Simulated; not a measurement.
# S4Cs2Fe2, r2SCAN0: a self-consistent calculation at fixed positions

Program: an electronic-structure code (development build), plane waves with its own PAW datasets. The cell matches entry 1534325 of the Crystallography Open Database, at 0.991 times its volume per atom.

## Input

Lengths are in Å, energies in eV and positions fractional. Keys for the starting density, mixing and convergence are left out.

```yaml
crystal:
  lattice:
    - [0.0, 0.0, 5.404354]
    - [7.109418, 0.0, 0.0]
    - [3.554709, 5.942795, -2.702177]
  atoms:
    - { symbol: S, position: [0.0, 0.244, 0.0] }
    - { symbol: S, position: [0.0, 0.756, 0.0] }
    - { symbol: Cs, position: [0.329, 0.671, 0.658] }
    - { symbol: Cs, position: [0.671, 0.329, 0.342] }
    - { symbol: Fe, position: [0.242, 0.0, 0.0] }
    - { symbol: Fe, position: [0.758, 0.0, 0.0] }
    - { symbol: S, position: [0.651, 0.849, 0.302] }
    - { symbol: S, position: [0.349, 0.151, 0.698] }
kpoints:
  mp_grid: { grid: [2, 2, 2], shift: [0, 0, 0] }
magnetization:
  spin_polarized: false
scf:
  occupations: { method: fermi_dirac }
hamiltonian:
  pseudopotentials: { kind: paw }
  xc: r2scan0
basis:
  ecutwfc: 500
```

## Result

The hybrid ran on the mesh above. Its free energy and density were then corrected to a 4×3×3 mesh, by adding the change that an r2SCAN run showed between the two meshes.

- Free energy: -23964.4707 eV per cell, -2995.5588 eV per atom (its zero depends on the PAW datasets)
- Valence electrons: 74
- k-points at the start of the run: 5
- Spin: not polarised

Electrons near each atom are the smooth valence density's integral over a sphere (radii in Å: S 1.32, Cs 1.40, Fe 1.40). The spheres may overlap, only waves up to 11 Å⁻¹ are summed, and the values aren't ionic charges.

| Atom | Electrons |
|---|---|
| S 1 | 5.41 |
| S 2 | 5.41 |
| Cs 3 | 6.68 |
| Cs 4 | 6.68 |
| Fe 5 | 16.05 |
| Fe 6 | 16.05 |
| S 7 | 5.35 |
| S 8 | 5.35 |

Long-wave Fourier components of the smooth valence density, as its integral over the cell times exp(-iG·r), in electrons:

| h k l | d, Å | Re | Im |
|---|---|---|---|
| 0 1 0 | 6.101 | 29.0 | 0.00 |
| 0 1 1 | 6.101 | 29.0 | 0.00 |
| 0 0 1 | 5.943 | 28.5 | 0.00 |
| 1 0 0 | 4.920 | -0.36 | 0.00 |
| 1 0 -1 | 4.920 | -0.36 | 0.00 |
| 1 1 0 | 4.302 | 3.49 | 0.00 |
| 1 -1 -1 | 4.302 | 3.49 | 0.00 |
| 0 2 1 | 3.555 | 32.3 | 0.00 |
| 1 1 1 | 3.485 | -0.62 | 0.00 |
| 1 1 -1 | 3.485 | -0.62 | 0.00 |
| 1 -1 0 | 3.485 | -0.62 | 0.00 |
| 1 -1 -2 | 3.485 | -0.62 | 0.00 |
| 0 1 2 | 3.461 | 26.2 | 0.00 |
| 0 1 -1 | 3.461 | 26.2 | 0.00 |

This state isn't known to be the ground state.
